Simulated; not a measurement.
# Sr2NBr, PBE: a self-consistent calculation at fixed positions

Program: an electronic-structure code (development build), plane waves with its own PAW datasets. The cell is strained, with displaced atoms. It was generated, and needn't be a real material.

## Input

Lengths are in Å, energies in eV and positions fractional. Keys for the starting density, mixing and convergence are left out.

```yaml
crystal:
  lattice:
    - [4.038257, 0.234093, -0.018052]
    - [-1.816398, 3.390168, -0.05624]
    - [-0.168569, -2.477644, 7.448242]
  atoms:
    - { symbol: Sr, position: [0.20741, 0.488221, 0.660841] }
    - { symbol: Sr, position: [0.732572, 0.500786, 0.309949] }
    - { symbol: "N", position: [0.491724, 0.989779, 0.483173] }
    - { symbol: Br, position: [0.970112, 0.980195, 0.024862] }
kpoints:
  mp_grid: { grid: [5, 6, 3], shift: [0.0, 0.0, 0.5] }
magnetization:
  spin_polarized: false
scf:
  occupations: { method: gaussian, width: 0.0707 }
  lower_state_search: "off"
hamiltonian:
  pseudopotentials: { kind: paw }
  xc: pbe
basis:
  ecutwfc: 420
```

## Result

- Free energy: -10260.4475 eV per cell, -2565.1119 eV per atom (its zero depends on the PAW datasets)
- Energy extrapolated to zero smearing: -10260.4475 eV per cell
- Valence electrons: 32
- k-points at the start of the run: 46
- Spin: not polarised

Electrons near each atom are the smooth valence density's integral over a sphere (radii in Å: Sr 1.40, N 1.02, Br 1.40). The spheres may overlap, only waves up to 11 Å⁻¹ are summed, and the values aren't ionic charges.

| Atom | Electrons |
|---|---|
| Sr 1 | 8.08 |
| Sr 2 | 8.12 |
| N 3 | 4.64 |
| Br 4 | 6.13 |

Long-wave Fourier components of the smooth valence density, as the integral over the cell of the density times exp(-iG·r), in electrons:

| h k l | d, Å | Re | Im |
|---|---|---|---|
| 0 0 1 | 7.401 | -6.55 | -2.22 |
| 0 0 2 | 3.700 | 1.21 | -1.63 |
| 1 0 0 | 3.606 | 0.52 | 0.72 |
| 1 0 -1 | 3.510 | -2.54 | 0.07 |
| 0 1 -1 | 3.465 | 3.98 | 0.91 |
| 0 1 0 | 3.293 | -3.11 | 0.31 |
| 1 -1 0 | 3.278 | -0.94 | 0.19 |
| 1 -1 1 | 3.192 | -1.56 | -2.08 |
| 1 0 1 | 3.027 | 14.3 | 2.86 |
| 0 1 -2 | 3.003 | 12.0 | -0.15 |
| 1 0 -2 | 2.863 | 5.63 | 1.81 |
| 1 -1 -1 | 2.833 | 13.7 | 0.67 |
| 0 1 1 | 2.695 | 3.10 | -0.11 |
| 1 -1 2 | 2.675 | 5.47 | 1.04 |

This state isn't known to be the ground state.
